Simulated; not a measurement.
# Ni2P2Tm, PBE with spin-orbit coupling: a self-consistent calculation at fixed positions

Program: an electronic-structure code (development build), plane waves with its own PAW datasets. The cell is strained, with displaced atoms. It was generated, and needn't be a real material.

## Input

Lengths are in Å, energies in eV and positions fractional. Keys for the starting density, mixing and convergence are left out.

```yaml
crystal:
  lattice:
    - [-0.022354, 3.832522, 0.093498]
    - [3.853204, -0.022354, -0.015878]
    - [1.934759, 1.791238, -4.652328]
  atoms:
    - { symbol: Ni, position: [0.690559, 0.229071, 0.515849], spin: 2, spin_axis: [0.3618, 0.33497, -0.87] }
    - { symbol: Ni, position: [0.285803, 0.746973, 0.536591], spin: 2, spin_axis: [0.3618, 0.33497, -0.87] }
    - { symbol: P, position: [0.330492, 0.323526, 0.258367] }
    - { symbol: P, position: [0.616406, 0.592858, 0.777783] }
    - { symbol: Tm, position: [0.992275, 0.008892, 0.986951], spin: 2, spin_axis: [0.3618, 0.33497, -0.87] }
kpoints:
  mp_grid: { grid: [5, 5, 4], shift: [0.5, 0.0, 0.5] }
magnetization:
  noncollinear: true
  spin_orbit: true
scf:
  occupations: { method: fermi_dirac }
hamiltonian:
  pseudopotentials: { kind: paw_fr }
  xc: pbe
basis:
  ecutwfc: 420
```

## Result

- Free energy: -26122.3648 eV per cell, -5224.4730 eV per atom (its zero depends on the PAW datasets)
- Energy extrapolated to zero smearing: -26122.2378 eV per cell
- Valence electrons: 69
- k-points at the start of the run: 100
- Spin: spinor wavefunctions
- Total spin moment of the cell: about (0.1, 0.1, -1.0) μB

Electrons near each atom are the smooth valence density's integral over a sphere (radii in Å: Ni 1.38, P 1.39, Tm 1.40). The spheres may overlap, only waves up to 11 Å⁻¹ are summed, and the values aren't ionic charges. The spin moments are the program's own, under a smooth weight round each atom that overlaps its neighbours', so an atom can show some of a neighbour's spin and they needn't add up to the total.

| Atom | Electrons | Spin moment (x, y, z), μB |
|---|---|---|
| Ni 1 | 18.27 | 0.00, 0.00, -0.01 |
| Ni 2 | 18.38 | 0.00, 0.00, -0.01 |
| P 3 | 5.13 | 0.00, 0.00, 0.00 |
| P 4 | 5.34 | 0.00, 0.00, 0.00 |
| Tm 5 | 21.00 | 0.12, 0.08, -0.98 |

Long-wave Fourier components of the smooth valence density, as its integral over the cell times exp(-iG·r), in electrons:

| h k l | d, Å | Re | Im |
|---|---|---|---|
| 0 0 1 | 4.687 | -11.8 | 6.76 |
| 1 0 0 | 3.607 | 5.58 | -0.32 |
| 0 1 1 | 3.574 | 9.89 | 0.18 |
| 0 1 0 | 3.554 | 15.8 | -1.69 |
| 1 0 1 | 3.486 | 23.5 | 1.07 |
| 1 -1 0 | 2.731 | -7.70 | 1.30 |
| 1 1 1 | 2.701 | -6.39 | 2.33 |
| 1 0 -1 | 2.481 | 21.0 | 1.34 |
| 0 1 2 | 2.436 | 19.1 | 0.37 |
| 0 1 -1 | 2.418 | 14.9 | -1.33 |
| 1 -1 -1 | 2.402 | 36.9 | 4.17 |
| 1 1 0 | 2.370 | 35.2 | 3.06 |
| 1 0 2 | 2.365 | 4.32 | 5.31 |
| 0 0 2 | 2.343 | 33.5 | -5.02 |

This state isn't known to be the ground state. An open f shell has many self-consistent states, and a run often ends in a higher one.
